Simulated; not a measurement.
# Na5SCoO2, r2SCAN: a self-consistent calculation at fixed positions

Program: an electronic-structure code (development build), plane waves with its own PAW datasets. The cell matches entry 1534561 of the Crystallography Open Database, at 1.009 times its volume per atom.

## Input

Lengths are in Å, energies in eV and positions fractional. Keys for the starting density, mixing and convergence are left out.

```yaml
crystal:
  lattice:
    - [4.61085, 0.0, 0.0]
    - [0.0, 4.61085, 0.0]
    - [0.0, 0.0, 8.07854]
  atoms:
    - { symbol: Na, position: [0.0, 0.0, 0.5] }
    - { symbol: S, position: [0.5, 0.5, 0.5] }
    - { symbol: Na, position: [0.0, 0.5, 0.2558] }
    - { symbol: Na, position: [0.5, 0.0, 0.2558] }
    - { symbol: Na, position: [0.0, 0.5, 0.7442] }
    - { symbol: Na, position: [0.5, 0.0, 0.7442] }
    - { symbol: Co, position: [0.0, 0.0, 0.0] }
    - { symbol: O, position: [0.0, 0.0, 0.2187] }
    - { symbol: O, position: [0.0, 0.0, 0.7813] }
kpoints:
  mp_grid: { grid: [4, 4, 3], shift: [0.0, 0.0, 0.5] }
magnetization:
  spin_polarized: false
scf:
  occupations: { method: fermi_dirac }
  lower_state_search: "off"
hamiltonian:
  pseudopotentials: { kind: paw }
  xc: r2scan
total_charge: 1
basis:
  ecutwfc: 500
```

## Result

- Free energy: -14626.0412 eV per cell, -1625.1157 eV per atom (its zero depends on the PAW datasets)
- Energy extrapolated to zero smearing: -14625.9192 eV per cell
- Valence electrons: 79
- k-points at the start of the run: 12
- Spin: not polarised

Electrons near each atom are the smooth valence density's integral over a sphere (radii in Å: Na 1.40, S 1.32, Co 1.39, O 0.95). The spheres may overlap, only waves up to 11 Å⁻¹ are summed, and the values aren't ionic charges.

| Atom | Electrons |
|---|---|
| Na 1 | 8.33 |
| S 2 | 5.18 |
| Na 3 | 8.31 |
| Na 4 | 8.31 |
| Na 5 | 8.31 |
| Na 6 | 8.31 |
| Co 7 | 17.18 |
| O 8 | 5.64 |
| O 9 | 5.64 |

Long-wave Fourier components of the smooth valence density, as its integral over the cell times exp(-iG·r), in electrons:

| h k l | d, Å | Re | Im |
|---|---|---|---|
| 0 0 1 | 8.079 | 3.14 | 0.00 |
| 0 1 0 | 4.611 | 28.7 | 0.00 |
| 1 0 0 | 4.611 | 28.7 | 0.00 |
| 0 0 2 | 4.039 | -13.6 | 0.00 |
| 0 1 1 | 4.005 | 12.8 | 0.00 |
| 0 1 -1 | 4.005 | 12.8 | 0.00 |
| 1 0 1 | 4.005 | 12.8 | 0.00 |
| 1 0 -1 | 4.005 | 12.8 | 0.00 |
| 1 1 0 | 3.260 | 4.84 | 0.00 |
| 1 -1 0 | 3.260 | 4.84 | 0.00 |
| 0 1 2 | 3.038 | 8.14 | 0.00 |
| 0 1 -2 | 3.038 | 8.14 | 0.00 |
| 1 0 2 | 3.038 | 8.14 | 0.00 |
| 1 0 -2 | 3.038 | 8.14 | 0.00 |

This state isn't known to be the ground state.
